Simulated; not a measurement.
# Si2BTi4, HSE06: a self-consistent calculation at fixed positions

Program: an electronic-structure code (development build), plane waves with its own PAW datasets. The cell is a known structure type with other elements put in, then strained and with its atoms displaced. It was generated, and needn't be a real material.

## Input

Lengths are in Å, energies in eV and positions fractional. Keys for the starting density, mixing and convergence are left out.

```yaml
crystal:
  lattice:
    - [4.486805, -0.009143, -0.191979]
    - [-2.251321, 3.955441, 0.050397]
    - [-2.508879, 1.249451, 6.440781]
  atoms:
    - { symbol: Si, position: [0.405111, 0.58026, 0.227445] }
    - { symbol: Si, position: [0.248127, 0.744814, 0.796491] }
    - { symbol: B, position: [0.130722, 0.877796, 0.370031] }
    - { symbol: Ti, position: [0.839981, 0.170842, 0.50294] }
    - { symbol: Ti, position: [0.699761, 0.306141, 0.10345] }
    - { symbol: Ti, position: [0.00722, 0.018819, 0.988083] }
    - { symbol: Ti, position: [0.509363, 0.467145, 0.609293] }
kpoints:
  mp_grid: { grid: [3, 3, 2], shift: [0, 0, 0] }
magnetization:
  spin_polarized: false
scf:
  occupations: { method: fermi_dirac }
hamiltonian:
  pseudopotentials: { kind: paw }
  xc: hse06
basis:
  ecutwfc: 420
```

## Result

The hybrid ran on the mesh above. Its free energy and density were then corrected to a 5×5×3 mesh, by adding the change that a PBE run showed between the two meshes.

- Free energy: -11421.8193 eV per cell, -1631.6885 eV per atom (its zero depends on the PAW datasets)
- Valence electrons: 59
- k-points at the start of the run: 10
- Spin: not polarised

Electrons near each atom are the smooth valence density's integral over a sphere (radii in Å: Si 1.40, B 1.15, Ti 1.40). The spheres may overlap, only waves up to 11 Å⁻¹ are summed, and the values aren't ionic charges.

| Atom | Electrons |
|---|---|
| Si 1 | 3.39 |
| Si 2 | 3.14 |
| B 3 | 2.32 |
| Ti 4 | 10.91 |
| Ti 5 | 11.01 |
| Ti 6 | 10.86 |
| Ti 7 | 10.93 |

Long-wave Fourier components of the smooth valence density, as its integral over the cell times exp(-iG·r), in electrons:

| h k l | d, Å | Re | Im |
|---|---|---|---|
| 0 0 1 | 6.342 | -0.22 | -0.69 |
| 0 1 0 | 3.885 | 0.86 | -14.6 |
| 1 -1 -1 | 3.871 | 2.28 | -15.4 |
| 1 0 0 | 3.745 | 1.69 | 11.3 |
| 1 0 -1 | 3.707 | 3.15 | 1.24 |
| 0 1 1 | 3.619 | 3.85 | -1.05 |
| 1 -1 0 | 3.535 | 4.81 | 0.28 |
| 0 0 2 | 3.171 | 16.2 | -12.1 |
| 1 -1 -2 | 3.113 | 8.63 | 5.51 |
| 0 1 -1 | 3.074 | 9.47 | 3.18 |
| 1 0 1 | 2.892 | 9.61 | -3.28 |
| 1 0 -2 | 2.841 | 0.98 | -2.06 |
| 0 1 2 | 2.709 | -0.17 | 0.81 |
| 1 -1 1 | 2.644 | -1.15 | 0.21 |

This state isn't known to be the ground state.
